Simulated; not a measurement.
# Rb2Gd2S4Se, PBE: a self-consistent calculation at fixed positions

Program: an electronic-structure code (development build), plane waves with its own PAW datasets. The cell is a crystal's, with a point defect. It was generated, and needn't be a real material.

## Input

Lengths are in Å, energies in eV and positions fractional. Keys for the starting density, mixing and convergence are left out.

```yaml
crystal:
  lattice:
    - [6.264322, 3.602699, 0.066494]
    - [-2.081811, 3.591793, -0.039775]
    - [2.186986, 1.172522, 7.71442]
  atoms:
    - { symbol: Rb, position: [0.976483, 0.994188, 0.998232] }
    - { symbol: Rb, position: [0.49713, 0.521458, 0.020546] }
    - { symbol: Gd, position: [0.007894, 0.481073, 0.472059] }
    - { symbol: Gd, position: [0.507499, 0.004538, 0.474702] }
    - { symbol: S, position: [0.252953, 0.498203, 0.676544] }
    - { symbol: S, position: [0.749356, 0.975126, 0.69252] }
    - { symbol: S, position: [0.205403, 0.999119, 0.320641] }
    - { symbol: S, position: [0.766901, 0.463445, 0.286362] }
    - { symbol: Se, position: [0.53793, 0.509974, 0.673851] }
kpoints:
  mp_grid: { grid: [3, 4, 3], shift: [0.5, 0.5, 0.5] }
magnetization:
  spin_polarized: false
scf:
  occupations: { method: fermi_dirac }
  lower_state_search: "off"
hamiltonian:
  pseudopotentials: { kind: paw }
  xc: pbe
total_charge: 1
basis:
  ecutwfc: 420
```

## Result

- Free energy: -34281.1341 eV per cell, -3809.0149 eV per atom (its zero depends on the PAW datasets)
- Energy extrapolated to zero smearing: -34280.3606 eV per cell
- Valence electrons: 93
- k-points at the start of the run: 18
- Spin: not polarised

Electrons near each atom are the smooth valence density's integral over a sphere (radii in Å: Rb 1.40, Gd 1.40, S 1.32, Se 1.40). The spheres may overlap, only waves up to 11 Å⁻¹ are summed, and the values aren't ionic charges.

| Atom | Electrons |
|---|---|
| Rb 1 | 7.46 |
| Rb 2 | 7.52 |
| Gd 3 | 15.87 |
| Gd 4 | 15.91 |
| S 5 | 5.55 |
| S 6 | 5.29 |
| S 7 | 5.39 |
| S 8 | 5.34 |
| Se 9 | 15.49 |

Long-wave Fourier components of the smooth valence density, as its integral over the cell times exp(-iG·r), in electrons:

| h k l | d, Å | Re | Im |
|---|---|---|---|
| 0 0 1 | 7.690 | -31.2 | 6.52 |
| 1 0 0 | 6.859 | -12.4 | 4.64 |
| 1 0 1 | 6.175 | 3.00 | -12.8 |
| 1 0 -1 | 4.468 | 7.95 | 13.0 |
| 0 1 0 | 4.151 | -12.5 | -0.48 |
| 1 0 2 | 3.922 | 9.00 | 10.3 |
| 0 0 2 | 3.845 | 16.5 | -3.90 |
| 0 1 -1 | 3.682 | 7.21 | 11.8 |
| 0 1 1 | 3.624 | 2.84 | -7.14 |
| 2 0 1 | 3.579 | -10.2 | 11.8 |
| 1 1 0 | 3.556 | -1.40 | -3.12 |
| 1 -1 0 | 3.547 | -1.38 | 1.59 |
| 1 -1 1 | 3.466 | 17.3 | 14.0 |
| 2 0 0 | 3.430 | 30.7 | -7.04 |

This state isn't known to be the ground state.
